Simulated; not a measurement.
# SmCo3B2, HSE06: a self-consistent calculation at fixed positions

Program: an electronic-structure code (development build), plane waves with its own PAW datasets. The cell is a known structure type with other elements put in, at an estimated volume. It was generated, and needn't be a real material.

## Input

Lengths are in Å, energies in eV and positions fractional. Keys for the starting density, mixing and convergence are left out.

```yaml
crystal:
  lattice:
    - [2.60405, 4.510343, 0.0]
    - [-2.60405, 4.510343, 0.0]
    - [0.0, 0.0, 3.090215]
  atoms:
    - { symbol: Sm, position: [0.0, 0.0, 0.0] }
    - { symbol: Co, position: [0.5, 0.5, 0.5] }
    - { symbol: Co, position: [0.5, 0.0, 0.5] }
    - { symbol: Co, position: [0.0, 0.5, 0.5] }
    - { symbol: B, position: [0.3333, 0.3334, 0.0] }
    - { symbol: B, position: [0.6666, 0.6667, 0.0] }
kpoints:
  mp_grid: { grid: [2, 2, 4], shift: [0, 0, 0] }
magnetization:
  spin_polarized: false
scf:
  occupations: { method: fermi_dirac }
hamiltonian:
  pseudopotentials: { kind: paw }
  xc: hse06
basis:
  ecutwfc: 420
```

## Result

The hybrid ran on the mesh above. Its free energy and density were then corrected to a 4×4×6 mesh, by adding the change that a PBE run showed between the two meshes.

- Free energy: -23924.7362 eV per cell, -3987.4560 eV per atom (its zero depends on the PAW datasets)
- Valence electrons: 73
- Spin: not polarised

Electrons near each atom are the smooth valence density's integral over a sphere (radii in Å: Sm 1.40, Co 1.39, B 1.15). The spheres may overlap, only waves up to 11 Å⁻¹ are summed, and the values aren't ionic charges.

| Atom | Electrons |
|---|---|
| Sm 1 | 13.90 |
| Co 2 | 17.15 |
| Co 3 | 17.15 |
| Co 4 | 17.15 |
| B 5 | 2.78 |
| B 6 | 2.78 |

Long-wave Fourier components of the smooth valence density, as its integral over the cell times exp(-iG·r), in electrons:

| h k l | d, Å | Re | Im |
|---|---|---|---|
| 0 1 0 | 4.510 | -5.12 | 0.00 |
| 1 0 0 | 4.510 | -5.12 | 0.00 |
| 1 1 0 | 4.510 | -5.12 | 0.00 |
| 0 0 1 | 3.090 | -26.7 | 0.00 |
| 1 -1 0 | 2.604 | -2.29 | 0.00 |
| 1 2 0 | 2.604 | -2.29 | 0.00 |
| 2 1 0 | 2.604 | -2.29 | 0.00 |
| 0 1 1 | 2.549 | 17.8 | 0.00 |
| 0 1 -1 | 2.549 | 17.8 | 0.00 |
| 1 0 1 | 2.549 | 17.8 | 0.00 |
| 1 0 -1 | 2.549 | 17.8 | 0.00 |
| 1 1 1 | 2.549 | 17.8 | 0.00 |
| 1 1 -1 | 2.549 | 17.8 | 0.00 |
| 0 2 0 | 2.255 | 37.1 | 0.00 |

A later search on this cell and these settings reached a lower state, so the state above isn't the ground state.
